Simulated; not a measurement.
# Se4Tl4, r2SCAN: a self-consistent calculation at fixed positions

Program: an electronic-structure code (development build), plane waves with its own PAW datasets. The cell is a known structure type with other elements put in, then strained and with its atoms displaced. It was generated, and needn't be a real material.

## Input

Lengths are in Å, energies in eV and positions fractional. Keys for the starting density, mixing and convergence are left out.

```yaml
crystal:
  lattice:
    - [-4.068507, 4.01907, 3.428628]
    - [4.097584, -3.958186, 3.391257]
    - [4.037099, 3.926778, -3.357094]
  atoms:
    - { symbol: Se, position: [0.670654, 0.16075, 0.874425] }
    - { symbol: Se, position: [0.220865, 0.303074, 0.534486] }
    - { symbol: Se, position: [0.254052, 0.822412, 0.102161] }
    - { symbol: Se, position: [0.881919, 0.697174, 0.533802] }
    - { symbol: Tl, position: [0.296021, 0.296456, 0.056101] }
    - { symbol: Tl, position: [0.745647, 0.769268, 0.034915] }
    - { symbol: Tl, position: [0.711907, 0.194893, 0.485124] }
    - { symbol: Tl, position: [0.240205, 0.773694, 0.551274] }
kpoints:
  mp_grid: { grid: [4, 4, 3], shift: [0.0, 0.0, 0.0] }
magnetization:
  spin_polarized: false
scf:
  occupations: { method: fermi_dirac, width: 0.0116 }
  lower_state_search: "off"
hamiltonian:
  pseudopotentials: { kind: paw }
  xc: r2scan
basis:
  ecutwfc: 500
```

## Result

- Free energy: -67747.3657 eV per cell, -8468.4207 eV per atom (its zero depends on the PAW datasets)
- Energy extrapolated to zero smearing: -67747.3657 eV per cell
- Valence electrons: 116
- k-points at the start of the run: 26
- Spin: not polarised

Electrons near each atom are the smooth valence density's integral over a sphere (radii in Å: Se 1.40, Tl 1.40). The spheres may overlap, only waves up to 11 Å⁻¹ are summed, and the values aren't ionic charges.

| Atom | Electrons |
|---|---|
| Se 1 | 15.02 |
| Se 2 | 14.86 |
| Se 3 | 14.91 |
| Se 4 | 15.34 |
| Tl 5 | 11.18 |
| Tl 6 | 11.18 |
| Tl 7 | 11.22 |
| Tl 8 | 11.59 |

Long-wave Fourier components of the smooth valence density, as the integral over the cell of the density times exp(-iG·r), in electrons:

| h k l | d, Å | Re | Im |
|---|---|---|---|
| 1 -1 0 | 5.706 | -8.79 | -10.5 |
| 0 0 1 | 5.661 | -6.61 | 4.01 |
| 0 1 0 | 5.248 | 7.66 | 1.52 |
| 1 0 0 | 5.221 | 0.80 | -5.92 |
| 1 0 -1 | 5.204 | -5.65 | 2.54 |
| 0 1 -1 | 5.129 | 1.89 | 1.91 |
| 1 -1 -1 | 4.067 | 1.64 | 9.29 |
| 1 -1 1 | 3.972 | -1.98 | -1.79 |
| 1 1 -1 | 3.409 | 16.3 | -2.20 |
| 0 1 1 | 3.211 | 20.1 | 2.29 |
| 2 -1 -1 | 3.206 | -32.5 | 5.06 |
| 1 -2 0 | 3.205 | -41.3 | 4.77 |
| 2 -1 0 | 3.187 | 13.7 | -13.2 |
| 1 0 1 | 3.181 | -26.2 | 1.24 |

This state isn't known to be the ground state.
